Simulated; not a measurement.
# PbSn2O6, B3LYP: a self-consistent calculation at fixed positions

Program: an electronic-structure code (development build), plane waves with its own PAW datasets. The cell is a known structure type with other elements put in, at an estimated volume. It was generated, and needn't be a real material.

## Input

Lengths are in Å, energies in eV and positions fractional. Keys for the starting density, mixing and convergence are left out.

```yaml
crystal:
  lattice:
    - [2.628185, 4.552146, 0.0]
    - [-2.628185, 4.552146, 0.0]
    - [0.0, 0.0, 5.332809]
  atoms:
    - { symbol: Pb, position: [0.0, 0.0, 0.0] }
    - { symbol: Sn, position: [0.33333, 0.33334, 0.5] }
    - { symbol: Sn, position: [0.66667, 0.66666, 0.5] }
    - { symbol: O, position: [0.377, 0.623, 0.2965] }
    - { symbol: O, position: [0.0, 0.377, 0.2965] }
    - { symbol: O, position: [0.623, 0.0, 0.2965] }
    - { symbol: O, position: [0.0, 0.623, 0.7035] }
    - { symbol: O, position: [0.623, 0.377, 0.7035] }
    - { symbol: O, position: [0.377, 0.0, 0.7035] }
kpoints:
  mp_grid: { grid: [3, 3, 2], shift: [0, 0, 0] }
magnetization:
  spin_polarized: false
scf:
  occupations: { method: fermi_dirac }
hamiltonian:
  pseudopotentials: { kind: paw }
  xc: b3lyp
basis:
  ecutwfc: 420
```

## Result

The hybrid ran on the mesh above. Its free energy and density were then corrected to a 4×4×4 mesh, by adding the change that a BLYP run showed between the two meshes.

- Free energy: -27408.9010 eV per cell, -3045.4334 eV per atom (its zero depends on the PAW datasets)
- Valence electrons: 78
- k-points at the start of the run: 6
- Spin: not polarised

Electrons near each atom are the smooth valence density's integral over a sphere (radii in Å: Pb 1.40, Sn 1.40, O 0.95). The spheres may overlap, only waves up to 11 Å⁻¹ are summed, and the values aren't ionic charges.

| Atom | Electrons |
|---|---|
| Pb 1 | 11.54 |
| Sn 2 | 13.32 |
| Sn 3 | 13.32 |
| O 4 | 5.75 |
| O 5 | 5.75 |
| O 6 | 5.75 |
| O 7 | 5.75 |
| O 8 | 5.75 |
| O 9 | 5.75 |

Long-wave Fourier components of the smooth valence density, as its integral over the cell times exp(-iG·r), in electrons:

| h k l | d, Å | Re | Im |
|---|---|---|---|
| 0 0 1 | 5.333 | -21.1 | 0.00 |
| 0 1 0 | 4.552 | -5.09 | 0.00 |
| 1 0 0 | 4.552 | -5.09 | 0.00 |
| 1 1 0 | 4.552 | -5.09 | 0.00 |
| 0 1 1 | 3.462 | 18.4 | 0.00 |
| 0 1 -1 | 3.462 | 18.4 | 0.00 |
| 1 0 1 | 3.462 | 18.4 | 0.00 |
| 1 0 -1 | 3.462 | 18.4 | 0.00 |
| 1 1 1 | 3.462 | 18.4 | 0.00 |
| 1 1 -1 | 3.462 | 18.4 | 0.00 |
| 0 0 2 | 2.666 | 0.39 | 0.00 |
| 1 -1 0 | 2.628 | 9.29 | 0.00 |
| 1 2 0 | 2.628 | 9.29 | 0.00 |
| 2 1 0 | 2.628 | 9.29 | 0.00 |

This state isn't known to be the ground state.
